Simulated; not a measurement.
# Mg3Bi2, PBE: a self-consistent calculation at fixed positions

Program: an electronic-structure code (development build), plane waves with its own PAW datasets. The cell is a known structure type with other elements put in, at an estimated volume. It was generated, and needn't be a real material.

## Input

Lengths are in Å, energies in eV and positions fractional. Keys for the starting density, mixing and convergence are left out.

```yaml
crystal:
  lattice:
    - [4.675817, 0.0, 0.0]
    - [-2.337909, 4.049378, 0.0]
    - [0.0, 0.0, 7.392322]
  atoms:
    - { symbol: Mg, position: [0.3333, 0.6667, 0.63] }
    - { symbol: Mg, position: [0.6667, 0.3333, 0.37] }
    - { symbol: Bi, position: [0.3333, 0.6667, 0.235] }
    - { symbol: Bi, position: [0.6667, 0.3333, 0.765] }
    - { symbol: Mg, position: [0.0, 0.0, 0.0] }
kpoints:
  mp_grid: { grid: [5, 5, 3], shift: [0.0, 0.0, 0.0] }
magnetization:
  spin_polarized: false
scf:
  occupations: { method: fermi_dirac }
  lower_state_search: "off"
hamiltonian:
  pseudopotentials: { kind: paw }
  xc: pbe
basis:
  ecutwfc: 420
```

## Result

- Free energy: -30565.4898 eV per cell, -6113.0980 eV per atom (its zero depends on the PAW datasets)
- Energy extrapolated to zero smearing: -30565.4741 eV per cell
- Valence electrons: 60
- k-points at the start of the run: 24
- Spin: not polarised

Electrons near each atom are the smooth valence density's integral over a sphere (radii in Å: Mg 1.40, Bi 1.40). The spheres may overlap, only waves up to 11 Å⁻¹ are summed, and the values aren't ionic charges.

| Atom | Electrons |
|---|---|
| Mg 1 | 8.92 |
| Mg 2 | 8.92 |
| Bi 3 | 13.04 |
| Bi 4 | 13.04 |
| Mg 5 | 8.68 |

Long-wave Fourier components of the smooth valence density, as its integral over the cell times exp(-iG·r), in electrons:

| h k l | d, Å | Re | Im |
|---|---|---|---|
| 0 0 1 | 7.392 | -0.92 | 0.00 |
| 1 0 0 | 4.049 | -10.4 | 0.00 |
| 0 1 0 | 4.049 | -10.4 | 0.00 |
| 1 -1 0 | 4.049 | -10.4 | 0.00 |
| 0 0 2 | 3.696 | -12.3 | 0.00 |
| 1 0 1 | 3.551 | 5.22 | 0.00 |
| 1 0 -1 | 3.551 | 18.4 | 0.00 |
| 0 1 1 | 3.551 | 18.4 | 0.00 |
| 0 1 -1 | 3.551 | 5.22 | 0.00 |
| 1 -1 1 | 3.551 | 18.4 | 0.00 |
| 1 -1 -1 | 3.551 | 5.22 | 0.00 |
| 0 1 2 | 2.730 | 28.0 | 0.00 |
| 0 1 -2 | 2.730 | 0.09 | 0.00 |
| 1 0 2 | 2.730 | 0.09 | 0.00 |

This state isn't known to be the ground state.
